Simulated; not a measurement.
# S2O8H4, PBE: a self-consistent calculation at fixed positions

Program: an electronic-structure code (development build), plane waves with its own PAW datasets. The cell is strained, with displaced atoms. It was generated, and needn't be a real material.

## Input

Lengths are in Å, energies in eV and positions fractional. Keys for the starting density, mixing and convergence are left out.

```yaml
crystal:
  lattice:
    - [-0.033776, 4.671077, -0.002972]
    - [4.126479, -2.364959, 0.020834]
    - [-1.026566, 2.347543, -8.061559]
  atoms:
    - { symbol: S, position: [0.076703, 0.756014, 0.750314] }
    - { symbol: S, position: [0.91053, 0.244122, 0.238701] }
    - { symbol: O, position: [0.760673, 0.501929, 0.826363] }
    - { symbol: O, position: [0.078091, 0.993781, 0.677405] }
    - { symbol: O, position: [0.225329, 0.495471, 0.185373] }
    - { symbol: O, position: [0.921215, 0.008673, 0.325069] }
    - { symbol: O, position: [0.277301, 0.884369, 0.88651] }
    - { symbol: O, position: [0.287454, 0.627715, 0.612048] }
    - { symbol: O, position: [0.72882, 0.109553, 0.104763] }
    - { symbol: O, position: [0.72716, 0.398588, 0.384305] }
    - { symbol: H, position: [0.460847, 0.108746, 0.873119] }
    - { symbol: H, position: [0.234716, 0.392687, 0.634506] }
    - { symbol: H, position: [0.524238, 0.877868, 0.125603] }
    - { symbol: H, position: [0.789647, 0.601519, 0.356191] }
kpoints:
  mp_grid: { grid: [5, 5, 3], shift: [0.5, 0.0, 0.0] }
magnetization:
  spin_polarized: false
scf:
  occupations: { method: fermi_dirac }
  lower_state_search: "off"
hamiltonian:
  pseudopotentials: { kind: paw }
  xc: pbe
basis:
  ecutwfc: 420
```

## Result

- Free energy: -6401.5642 eV per cell, -457.2546 eV per atom (its zero depends on the PAW datasets)
- Energy extrapolated to zero smearing: -6401.5642 eV per cell
- Valence electrons: 64
- k-points at the start of the run: 38
- Spin: not polarised

Electrons near each atom are the smooth valence density's integral over a sphere (radii in Å: S 1.32, O 0.95, H 0.66). The spheres may overlap, only waves up to 11 Å⁻¹ are summed, and the values aren't ionic charges.

| Atom | Electrons |
|---|---|
| S 1 | 10.32 |
| S 2 | 10.48 |
| O 3 | 5.94 |
| O 4 | 6.00 |
| O 5 | 6.06 |
| O 6 | 5.86 |
| O 7 | 6.09 |
| O 8 | 5.99 |
| O 9 | 6.12 |
| O 10 | 6.09 |
| H 11 | 0.99 |
| H 12 | 0.80 |
| H 13 | 0.83 |
| H 14 | 1.15 |

Long-wave Fourier components of the smooth valence density, as its integral over the cell times exp(-iG·r), in electrons:

| h k l | d, Å | Re | Im |
|---|---|---|---|
| 0 0 1 | 8.055 | 0.38 | -0.03 |
| 0 1 0 | 4.075 | 0.23 | 0.66 |
| 0 0 2 | 4.028 | -16.0 | 0.38 |
| 1 -1 1 | 4.016 | 10.7 | 0.33 |
| 1 0 0 | 3.967 | 11.4 | 0.34 |
| 1 -1 0 | 3.893 | -8.02 | -0.03 |
| 1 0 1 | 3.851 | 8.11 | -0.21 |
| 0 1 -1 | 3.841 | 18.2 | -1.43 |
| 0 1 1 | 3.461 | -9.57 | 0.16 |
| 1 -1 2 | 3.355 | 15.5 | 0.53 |
| 1 0 -1 | 3.324 | -14.6 | 1.28 |
| 1 -1 -1 | 3.150 | -21.7 | 0.01 |
| 1 0 2 | 3.129 | -21.3 | 0.41 |
| 0 1 -2 | 3.069 | 0.62 | 0.86 |

This state isn't known to be the ground state.
